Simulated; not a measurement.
# NaF11ZrPd, r2SCAN: a self-consistent calculation at fixed positions

Program: an electronic-structure code (development build), plane waves with its own PAW datasets. The cell is a crystal's, with a point defect. It was generated, and needn't be a real material.

## Input

Lengths are in Å, energies in eV and positions fractional. Keys for the starting density, mixing and convergence are left out.

```yaml
crystal:
  lattice:
    - [5.742825, -1.853509, 4.852862]
    - [-0.783012, 5.608391, 0.087619]
    - [-2.217343, -1.880958, 4.888574]
  atoms:
    - { symbol: Na, position: [0.987799, 0.021963, 0.997753] }
    - { symbol: F, position: [0.341567, 0.71481, 0.278257] }
    - { symbol: F, position: [0.671102, 0.262365, 0.711733] }
    - { symbol: F, position: [0.509282, 0.503052, 0.434142] }
    - { symbol: F, position: [0.703591, 0.194007, 0.200014] }
    - { symbol: F, position: [0.3109, 0.811526, 0.784842] }
    - { symbol: Zr, position: [0.753248, 0.493456, 0.49746] }
    - { symbol: Pd, position: [0.482786, 0.979098, 0.982365] }
    - { symbol: F, position: [0.980586, 0.334731, 0.343558] }
    - { symbol: F, position: [0.008121, 0.686878, 0.671929] }
    - { symbol: F, position: [0.311283, 0.220194, 0.204636] }
    - { symbol: F, position: [0.686813, 0.775171, 0.806406] }
    - { symbol: F, position: [0.113787, 0.290422, 0.712027] }
    - { symbol: F, position: [0.90353, 0.742154, 0.280426] }
kpoints:
  mp_grid: { grid: [3, 4, 4], shift: [0.0, 0.5, 0.0] }
magnetization:
  spin_polarized: false
scf:
  occupations: { method: fermi_dirac }
  lower_state_search: "off"
hamiltonian:
  pseudopotentials: { kind: paw }
  xc: r2scan
total_charge: 2
basis:
  ecutwfc: 500
```

## Result

- Free energy: -21569.8461 eV per cell, -1540.7033 eV per atom (its zero depends on the PAW datasets)
- Energy extrapolated to zero smearing: -21569.4663 eV per cell
- Valence electrons: 114
- k-points at the start of the run: 24
- Spin: not polarised

Electrons near each atom are the smooth valence density's integral over a sphere (radii in Å: Na 1.40, F 0.96, Zr 1.40, Pd 1.40). The spheres may overlap, only waves up to 11 Å⁻¹ are summed, and the values aren't ionic charges.

| Atom | Electrons |
|---|---|
| Na 1 | 8.25 |
| F 2 | 6.32 |
| F 3 | 6.75 |
| F 4 | 6.52 |
| F 5 | 6.63 |
| F 6 | 6.50 |
| Zr 7 | 10.53 |
| Pd 8 | 16.72 |
| F 9 | 6.53 |
| F 10 | 6.43 |
| F 11 | 6.39 |
| F 12 | 6.66 |
| F 13 | 6.28 |
| F 14 | 6.66 |

Long-wave Fourier components of the smooth valence density, as its integral over the cell times exp(-iG·r), in electrons:

| h k l | d, Å | Re | Im |
|---|---|---|---|
| 1 0 0 | 7.046 | -6.59 | 9.62 |
| 0 0 1 | 5.293 | 3.30 | -0.88 |
| 0 1 0 | 5.268 | 4.51 | 1.06 |
| 1 0 1 | 4.906 | -12.2 | -8.44 |
| 1 -1 0 | 4.895 | -13.3 | -5.79 |
| 1 -1 1 | 4.431 | -7.76 | 5.33 |
| 0 1 -1 | 4.100 | 47.2 | -2.62 |
| 1 0 -1 | 3.777 | -8.37 | -8.35 |
| 1 1 0 | 3.763 | -3.73 | -9.93 |
| 2 0 0 | 3.523 | 9.67 | 4.99 |
| 2 -1 1 | 3.479 | 5.17 | 8.06 |
| 0 1 1 | 3.452 | 28.1 | 5.64 |
| 2 0 1 | 3.377 | 32.2 | 1.89 |
| 2 -1 0 | 3.376 | 28.0 | 0.12 |

This state isn't known to be the ground state.
